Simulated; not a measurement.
# O6RuBa2Er, r2SCAN: a self-consistent calculation at fixed positions

Program: an electronic-structure code (development build), plane waves with its own PAW datasets. The cell is a known structure type with other elements put in, then strained and with its atoms displaced. It was generated, and needn't be a real material.

## Input

Lengths are in Å, energies in eV and positions fractional. Keys for the starting density, mixing and convergence are left out.

```yaml
crystal:
  lattice:
    - [-0.032042, 4.145491, 4.133009]
    - [4.355322, -0.049878, 4.150845]
    - [4.38929, 4.197295, -0.083845]
  atoms:
    - { symbol: O, position: [0.770352, 0.240526, 0.219058] }
    - { symbol: O, position: [0.229929, 0.765245, 0.238466] }
    - { symbol: O, position: [0.228255, 0.777224, 0.76584] }
    - { symbol: O, position: [0.765492, 0.226835, 0.765849] }
    - { symbol: O, position: [0.240029, 0.231818, 0.762522] }
    - { symbol: O, position: [0.752017, 0.785849, 0.226963] }
    - { symbol: Ru, position: [0.995784, 0.998812, 0.008019] }
    - { symbol: Ba, position: [0.252492, 0.23938, 0.254124] }
    - { symbol: Ba, position: [0.744431, 0.753957, 0.750091] }
    - { symbol: Er, position: [0.498301, 0.50111, 0.500076] }
kpoints:
  mp_grid: { grid: [4, 4, 4], shift: [0.0, 0.5, 0.0] }
magnetization:
  spin_polarized: false
scf:
  occupations: { method: fermi_dirac }
  lower_state_search: standard
hamiltonian:
  pseudopotentials: { kind: paw }
  xc: r2scan
basis:
  ecutwfc: 500
```

## Result

- Free energy: -33337.5706 eV per cell, -3333.7571 eV per atom (its zero depends on the PAW datasets)
- Energy extrapolated to zero smearing: -33337.3245 eV per cell
- Valence electrons: 94
- k-points at the start of the run: 32
- Spin: not polarised

Electrons near each atom are the smooth valence density's integral over a sphere (radii in Å: O 0.95, Ru 1.40, Ba 1.40, Er 1.40). The spheres may overlap, only waves up to 11 Å⁻¹ are summed, and the values aren't ionic charges.

| Atom | Electrons |
|---|---|
| O 1 | 5.66 |
| O 2 | 5.69 |
| O 3 | 5.64 |
| O 4 | 5.67 |
| O 5 | 5.67 |
| O 6 | 5.70 |
| Ru 7 | 15.70 |
| Ba 8 | 7.33 |
| Ba 9 | 7.33 |
| Er 10 | 20.10 |

Long-wave Fourier components of the smooth valence density, as its integral over the cell times exp(-iG·r), in electrons:

| h k l | d, Å | Re | Im |
|---|---|---|---|
| 0 0 1 | 4.978 | -1.88 | -0.47 |
| 0 1 0 | 4.926 | -0.46 | 0.07 |
| 1 0 0 | 4.894 | -2.73 | 0.15 |
| 1 1 1 | 4.846 | -2.28 | -0.24 |
| 0 1 1 | 4.388 | 29.2 | -0.77 |
| 1 0 1 | 4.195 | 28.8 | 1.09 |
| 1 1 0 | 4.183 | 28.9 | 0.31 |
| 1 0 -1 | 3.051 | 22.4 | 1.77 |
| 1 1 2 | 3.033 | 22.3 | -0.74 |
| 1 -1 0 | 3.032 | 22.2 | 0.65 |
| 1 2 1 | 3.005 | 22.2 | 1.58 |
| 0 1 -1 | 2.999 | 22.1 | 0.18 |
| 2 1 1 | 2.927 | 21.3 | -0.13 |
| 0 1 2 | 2.641 | -7.56 | -0.80 |

This state isn't known to be the ground state.
